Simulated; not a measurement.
# Ni2Sb2, PBE: a self-consistent calculation at fixed positions

Program: an electronic-structure code (development build), plane waves with its own PAW datasets. The cell is strained, with displaced atoms. It was generated, and needn't be a real material.

## Input

Lengths are in Å, energies in eV and positions fractional. Keys for the starting density, mixing and convergence are left out.

```yaml
crystal:
  lattice:
    - [4.002131, -0.071769, -0.043294]
    - [-2.063219, 3.545572, 0.07502]
    - [-0.056432, 0.080332, 5.104777]
  atoms:
    - { symbol: Ni, position: [0.023344, 0.979961, 0.994696] }
    - { symbol: Ni, position: [0.983761, 0.983417, 0.49414] }
    - { symbol: Sb, position: [0.353996, 0.746054, 0.241929] }
    - { symbol: Sb, position: [0.627571, 0.306639, 0.798876] }
kpoints:
  mp_grid: { grid: [5, 5, 4], shift: [0.5, 0.5, 0.0] }
magnetization:
  spin_polarized: true
  magnetic_field: 144.94
scf:
  occupations: { method: fermi_dirac, width: 0.0524 }
hamiltonian:
  pseudopotentials: { kind: paw }
  xc: pbe
basis:
  ecutwfc: 420
```

## Result

- Free energy: -24648.5020 eV per cell, -6162.1255 eV per atom (its zero depends on the PAW datasets)
- Energy extrapolated to zero smearing: -24648.4908 eV per cell
- Valence electrons: 66
- k-points at the start of the run: 51
- Spin: collinear
- Total spin moment of the cell: about 0.0 μB

Electrons near each atom are the smooth valence density's integral over a sphere (radii in Å: Ni 1.38, Sb 1.40). The spheres may overlap, only waves up to 11 Å⁻¹ are summed, and the values aren't ionic charges. The spin moments are the program's own, from other spheres that don't overlap.

| Atom | Electrons | Spin moment, μB |
|---|---|---|
| Ni 1 | 18.15 | 0.01 |
| Ni 2 | 17.70 | 0.02 |
| Sb 3 | 13.28 | 0.00 |
| Sb 4 | 13.25 | 0.00 |

Long-wave Fourier components of the smooth valence density, as its integral over the cell times exp(-iG·r), in electrons:

| h k l | d, Å | Re | Im |
|---|---|---|---|
| 0 0 1 | 5.102 | 4.27 | -0.61 |
| 1 -1 0 | 3.528 | 16.6 | -6.75 |
| 0 1 0 | 3.507 | 25.2 | 3.99 |
| 1 0 0 | 3.423 | 15.9 | -1.41 |
| 1 -1 -1 | 2.949 | -15.0 | -8.86 |
| 0 1 1 | 2.932 | 15.5 | -4.45 |
| 1 -1 1 | 2.857 | 10.8 | -2.61 |
| 0 1 -1 | 2.850 | -16.9 | 0.96 |
| 1 0 -1 | 2.847 | 10.3 | -1.32 |
| 1 0 1 | 2.838 | -14.4 | -2.35 |
| 0 0 2 | 2.551 | 11.0 | 5.43 |
| 1 -1 -2 | 2.101 | 24.5 | -2.78 |
| 0 1 2 | 2.093 | 27.3 | 1.37 |
| 1 -2 0 | 2.050 | 30.3 | -1.24 |

This state isn't known to be the ground state.
